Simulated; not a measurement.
# P2LiO6Ag3, r2SCAN: a self-consistent calculation at fixed positions

Program: an electronic-structure code (development build), plane waves with its own PAW datasets. The cell is a known structure type with other elements put in, then strained and with its atoms displaced. It was generated, and needn't be a real material.

## Input

Lengths are in Å, energies in eV and positions fractional. Keys for the starting density, mixing and convergence are left out.

```yaml
crystal:
  lattice:
    - [2.715464, 4.55984, -0.232268]
    - [2.682621, -4.540845, 0.204134]
    - [1.859952, 0.309869, -6.447402]
  atoms:
    - { symbol: P, position: [0.310697, 0.609548, 0.027056] }
    - { symbol: P, position: [0.658839, 0.340378, 0.003239] }
    - { symbol: Li, position: [0.984674, 0.997665, 0.991237] }
    - { symbol: O, position: [0.390873, 0.383403, 0.870966] }
    - { symbol: O, position: [0.626065, 0.631173, 0.151374] }
    - { symbol: O, position: [0.70877, 0.033392, 0.873752] }
    - { symbol: O, position: [0.923868, 0.261814, 0.168476] }
    - { symbol: O, position: [0.261823, 0.893548, 0.15454] }
    - { symbol: O, position: [0.060416, 0.724208, 0.833594] }
    - { symbol: Ag, position: [0.81608, 0.167203, 0.51232] }
    - { symbol: Ag, position: [0.151329, 0.817, 0.493331] }
    - { symbol: Ag, position: [0.462892, 0.476095, 0.478995] }
kpoints:
  mp_grid: { grid: [4, 4, 3], shift: [0.0, 0.5, 0.0] }
magnetization:
  spin_polarized: false
scf:
  occupations: { method: fermi_dirac }
  lower_state_search: "off"
hamiltonian:
  pseudopotentials: { kind: paw }
  xc: r2scan
basis:
  ecutwfc: 500
```

## Result

- Free energy: -27939.6704 eV per cell, -2328.3059 eV per atom (its zero depends on the PAW datasets)
- Energy extrapolated to zero smearing: -27939.6458 eV per cell
- Valence electrons: 106
- k-points at the start of the run: 24
- Spin: not polarised

Electrons near each atom are the smooth valence density's integral over a sphere (radii in Å: P 1.39, Li 1.40, O 0.95, Ag 1.40). The spheres may overlap, only waves up to 11 Å⁻¹ are summed, and the values aren't ionic charges.

| Atom | Electrons |
|---|---|
| P 1 | 5.23 |
| P 2 | 4.74 |
| Li 3 | 3.97 |
| O 4 | 5.71 |
| O 5 | 5.66 |
| O 6 | 5.58 |
| O 7 | 5.60 |
| O 8 | 5.60 |
| O 9 | 5.53 |
| Ag 10 | 17.92 |
| Ag 11 | 17.98 |
| Ag 12 | 17.94 |

Long-wave Fourier components of the smooth valence density, as its integral over the cell times exp(-iG·r), in electrons:

| h k l | d, Å | Re | Im |
|---|---|---|---|
| 0 0 1 | 6.416 | -21.1 | -3.37 |
| 0 1 0 | 4.536 | -2.05 | 0.29 |
| 1 -1 0 | 4.535 | -2.35 | 1.39 |
| 1 0 0 | 4.459 | 0.04 | -1.26 |
| 1 0 1 | 4.291 | -2.98 | 4.76 |
| 0 1 1 | 4.112 | 2.26 | 4.63 |
| 1 -1 1 | 3.881 | 2.81 | -0.45 |
| 1 -1 -1 | 3.548 | 1.88 | 1.93 |
| 0 1 -1 | 3.397 | -0.17 | -0.58 |
| 1 0 -1 | 3.247 | -0.20 | 0.80 |
| 0 0 2 | 3.208 | 36.1 | 2.73 |
| 1 0 2 | 3.058 | 1.78 | -5.20 |
| 0 1 2 | 2.908 | -0.23 | -6.09 |
| 1 -1 2 | 2.744 | 3.38 | 6.22 |

This state isn't known to be the ground state.
